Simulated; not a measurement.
# Sm2Ni2Al8, PBE: a self-consistent calculation at fixed positions

Program: an electronic-structure code (development build), plane waves with its own PAW datasets. The cell is strained, with displaced atoms. It was generated, and needn't be a real material.

## Input

Lengths are in Å, energies in eV and positions fractional. Keys for the starting density, mixing and convergence are left out.

```yaml
crystal:
  lattice:
    - [4.228396, -0.025546, -0.029671]
    - [2.162802, -7.753841, -0.095789]
    - [0.047897, -0.068682, -6.663971]
  atoms:
    - { symbol: Sm, position: [0.373982, 0.224092, 0.762425] }
    - { symbol: Sm, position: [0.632966, 0.749717, 0.251384] }
    - { symbol: Ni, position: [0.727491, 0.53112, 0.749828] }
    - { symbol: Ni, position: [0.297441, 0.449589, 0.257327] }
    - { symbol: Al, position: [0.181989, 0.61447, 0.942118] }
    - { symbol: Al, position: [0.816512, 0.38237, 0.447198] }
    - { symbol: Al, position: [0.799559, 0.380348, 0.068444] }
    - { symbol: Al, position: [0.192147, 0.617742, 0.564437] }
    - { symbol: Al, position: [0.565584, 0.846313, 0.739239] }
    - { symbol: Al, position: [0.41785, 0.140495, 0.253] }
    - { symbol: Al, position: [0.014066, 0.004801, 0.989523] }
    - { symbol: Al, position: [0.016486, 0.002357, 0.500961] }
kpoints:
  mp_grid: { grid: [5, 3, 3], shift: [0.0, 0.5, 0.0] }
magnetization:
  spin_polarized: false
scf:
  occupations: { method: fermi_dirac }
  lower_state_search: "off"
hamiltonian:
  pseudopotentials: { kind: paw }
  xc: pbe
basis:
  ecutwfc: 420
```

## Result

- Free energy: -32465.7464 eV per cell, -2705.4789 eV per atom (its zero depends on the PAW datasets)
- Energy extrapolated to zero smearing: -32464.9436 eV per cell
- Valence electrons: 92
- k-points at the start of the run: 23
- Spin: not polarised

Electrons near each atom are the smooth valence density's integral over a sphere (radii in Å: Sm 1.40, Ni 1.38, Al 1.40). The spheres may overlap, only waves up to 11 Å⁻¹ are summed, and the values aren't ionic charges.

| Atom | Electrons |
|---|---|
| Sm 1 | 13.78 |
| Sm 2 | 13.76 |
| Ni 3 | 17.94 |
| Ni 4 | 17.95 |
| Al 5 | 2.27 |
| Al 6 | 2.33 |
| Al 7 | 2.31 |
| Al 8 | 2.29 |
| Al 9 | 2.08 |
| Al 10 | 2.07 |
| Al 11 | 1.95 |
| Al 12 | 1.96 |

Long-wave Fourier components of the smooth valence density, as its integral over the cell times exp(-iG·r), in electrons:

| h k l | d, Å | Re | Im |
|---|---|---|---|
| 0 1 0 | 7.739 | -30.4 | -1.88 |
| 0 0 1 | 6.662 | -0.07 | 0.15 |
| 0 1 1 | 5.101 | 13.0 | 0.61 |
| 0 1 -1 | 4.998 | -11.3 | -2.44 |
| 1 1 0 | 4.091 | -16.4 | -1.52 |
| 1 0 0 | 4.066 | -19.8 | 0.51 |
| 0 2 0 | 3.870 | 7.51 | -0.43 |
| 1 1 1 | 3.516 | 15.9 | -1.16 |
| 1 0 1 | 3.483 | -13.9 | 2.01 |
| 1 0 -1 | 3.458 | 13.4 | -1.97 |
| 1 1 -1 | 3.457 | -16.9 | 1.13 |
| 0 2 1 | 3.377 | 15.6 | 1.49 |
| 0 0 2 | 3.331 | -45.4 | 2.81 |
| 0 2 -1 | 3.317 | -17.8 | -2.92 |

This state isn't known to be the ground state.
